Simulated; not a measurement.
# PdTl3Li, PBE with spin-orbit coupling: a self-consistent calculation at fixed positions

Program: an electronic-structure code (development build), plane waves with its own PAW datasets. The cell is a known structure type with other elements put in, at an estimated volume. It was generated, and needn't be a real material.

## Input

Lengths are in Å, energies in eV and positions fractional. Keys for the starting density, mixing and convergence are left out.

```yaml
crystal:
  lattice:
    - [4.644845, 0.0, 0.0]
    - [0.0, 4.644845, 0.0]
    - [0.0, 0.0, 4.644845]
  atoms:
    - { symbol: Pd, position: [0.0, 0.0, 0.0], spin: 1, spin_axis: [0.0, 0.0, 1.0] }
    - { symbol: Tl, position: [0.5, 0.0, 0.0] }
    - { symbol: Tl, position: [0.0, 0.5, 0.0] }
    - { symbol: Tl, position: [0.0, 0.0, 0.5] }
    - { symbol: Li, position: [0.5, 0.5, 0.5] }
kpoints:
  mp_grid: { grid: [4, 4, 4], shift: [0.0, 0.0, 0.0] }
magnetization:
  noncollinear: true
  spin_orbit: true
scf:
  occupations: { method: fermi_dirac, width: 0.1162 }
hamiltonian:
  pseudopotentials: { kind: paw_fr }
  xc: pbe
basis:
  ecutwfc: 420
```

## Result

- Free energy: -41614.4708 eV per cell, -8322.8942 eV per atom (its zero depends on the PAW datasets)
- Energy extrapolated to zero smearing: -41614.4268 eV per cell
- Valence electrons: 60
- k-points at the start of the run: 18
- Spin: spinor wavefunctions, with every site's spin moment under 0.01 μB

Electrons near each atom are the smooth valence density's integral over a sphere (radii in Å: Pd 1.40, Tl 1.40, Li 1.40). The spheres may overlap, only waves up to 11 Å⁻¹ are summed, and the values aren't ionic charges.

| Atom | Electrons |
|---|---|
| Pd 1 | 18.70 |
| Tl 2 | 11.76 |
| Tl 3 | 11.76 |
| Tl 4 | 11.76 |
| Li 5 | 2.45 |

Long-wave Fourier components of the smooth valence density, as its integral over the cell times exp(-iG·r), in electrons:

| h k l | d, Å | Re | Im |
|---|---|---|---|
| 0 0 1 | 4.645 | 22.4 | 0.00 |
| 0 1 0 | 4.645 | 22.4 | 0.00 |
| 1 0 0 | 4.645 | 22.4 | 0.00 |
| 0 1 1 | 3.284 | 6.78 | 0.00 |
| 0 1 -1 | 3.284 | 6.78 | 0.00 |
| 1 0 1 | 3.284 | 6.78 | 0.00 |
| 1 0 -1 | 3.284 | 6.78 | 0.00 |
| 1 1 0 | 3.284 | 6.78 | 0.00 |
| 1 -1 0 | 3.284 | 6.78 | 0.00 |
| 1 1 1 | 2.682 | -9.20 | 0.00 |
| 1 1 -1 | 2.682 | -9.20 | 0.00 |
| 1 -1 1 | 2.682 | -9.20 | 0.00 |
| 1 -1 -1 | 2.682 | -9.20 | 0.00 |
| 0 0 2 | 2.322 | 25.3 | 0.00 |

This state isn't known to be the ground state.
